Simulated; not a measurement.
# N8Be4Si4Co, PBE: a self-consistent calculation at fixed positions

Program: an electronic-structure code (development build), plane waves with its own PAW datasets. The cell is a crystal's, with a point defect. It was generated, and needn't be a real material.

## Input

Lengths are in Å, energies in eV and positions fractional. Keys for the starting density, mixing and convergence are left out.

```yaml
crystal:
  lattice:
    - [5.223503, -0.010945, -0.003553]
    - [-0.012639, 6.024975, 0.049006]
    - [-0.003337, 0.039856, 4.8704]
  atoms:
    - { symbol: "N", position: [0.083435, 0.124739, 0.379179] }
    - { symbol: "N", position: [0.916526, 0.870874, 0.876598] }
    - { symbol: "N", position: [0.418297, 0.626649, 0.875013] }
    - { symbol: "N", position: [0.577102, 0.372495, 0.374217] }
    - { symbol: Be, position: [0.083009, 0.623881, 0.993072] }
    - { symbol: Be, position: [0.918283, 0.368121, 0.503327] }
    - { symbol: Be, position: [0.416887, 0.127911, 0.495441] }
    - { symbol: Be, position: [0.581094, 0.877673, 0.998989] }
    - { symbol: "N", position: [0.081114, 0.626002, 0.367004] }
    - { symbol: "N", position: [0.911701, 0.375752, 0.87265] }
    - { symbol: "N", position: [0.4189, 0.122009, 0.878238] }
    - { symbol: "N", position: [0.582698, 0.88078, 0.378019] }
    - { symbol: Si, position: [0.089046, 0.124026, 0.005777] }
    - { symbol: Si, position: [0.914095, 0.869033, 0.500327] }
    - { symbol: Si, position: [0.410895, 0.623846, 0.499181] }
    - { symbol: Si, position: [0.582644, 0.375922, 0.998166] }
    - { symbol: Co, position: [0.284481, 0.363901, 0.304344] }
kpoints:
  mp_grid: { grid: [4, 3, 4], shift: [0.0, 0.0, 0.0] }
magnetization:
  spin_polarized: false
scf:
  occupations: { method: fermi_dirac }
  lower_state_search: "off"
hamiltonian:
  pseudopotentials: { kind: paw }
  xc: pbe
total_charge: 1
basis:
  ecutwfc: 420
```

## Result

- Free energy: -11131.3327 eV per cell, -654.7843 eV per atom (its zero depends on the PAW datasets)
- Energy extrapolated to zero smearing: -11131.2396 eV per cell
- Valence electrons: 80
- k-points at the start of the run: 26
- Spin: not polarised

Electrons near each atom are the smooth valence density's integral over a sphere (radii in Å: N 1.02, Be 1.31, Si 1.40, Co 1.39). The spheres may overlap, only waves up to 11 Å⁻¹ are summed, and the values aren't ionic charges.

| Atom | Electrons |
|---|---|
| N 1 | 5.22 |
| N 2 | 5.04 |
| N 3 | 5.07 |
| N 4 | 5.50 |
| Be 5 | 2.84 |
| Be 6 | 2.81 |
| Be 7 | 3.46 |
| Be 8 | 2.75 |
| N 9 | 5.14 |
| N 10 | 5.06 |
| N 11 | 5.06 |
| N 12 | 5.04 |
| Si 13 | 4.71 |
| Si 14 | 4.60 |
| Si 15 | 5.20 |
| Si 16 | 4.99 |
| Co 17 | 19.42 |

Long-wave Fourier components of the smooth valence density, as its integral over the cell times exp(-iG·r), in electrons:

| h k l | d, Å | Re | Im |
|---|---|---|---|
| 0 1 0 | 6.024 | -10.1 | -11.7 |
| 1 0 0 | 5.223 | -3.59 | -14.9 |
| 0 0 1 | 4.870 | -4.74 | -14.0 |
| 1 -1 0 | 3.955 | 14.2 | 6.49 |
| 1 1 0 | 3.938 | -6.81 | 11.8 |
| 0 1 1 | 3.818 | -7.18 | 10.2 |
| 0 1 -1 | 3.757 | 12.8 | -6.72 |
| 1 0 -1 | 3.564 | 13.9 | 1.81 |
| 1 0 1 | 3.560 | -11.9 | 7.33 |
| 1 -1 -1 | 3.088 | -9.60 | 7.59 |
| 1 1 1 | 3.077 | 12.8 | 3.13 |
| 1 -1 1 | 3.053 | 1.67 | -13.6 |
| 1 1 -1 | 3.048 | -7.53 | -11.4 |
| 0 2 0 | 3.012 | -1.82 | 12.6 |

This state isn't known to be the ground state.
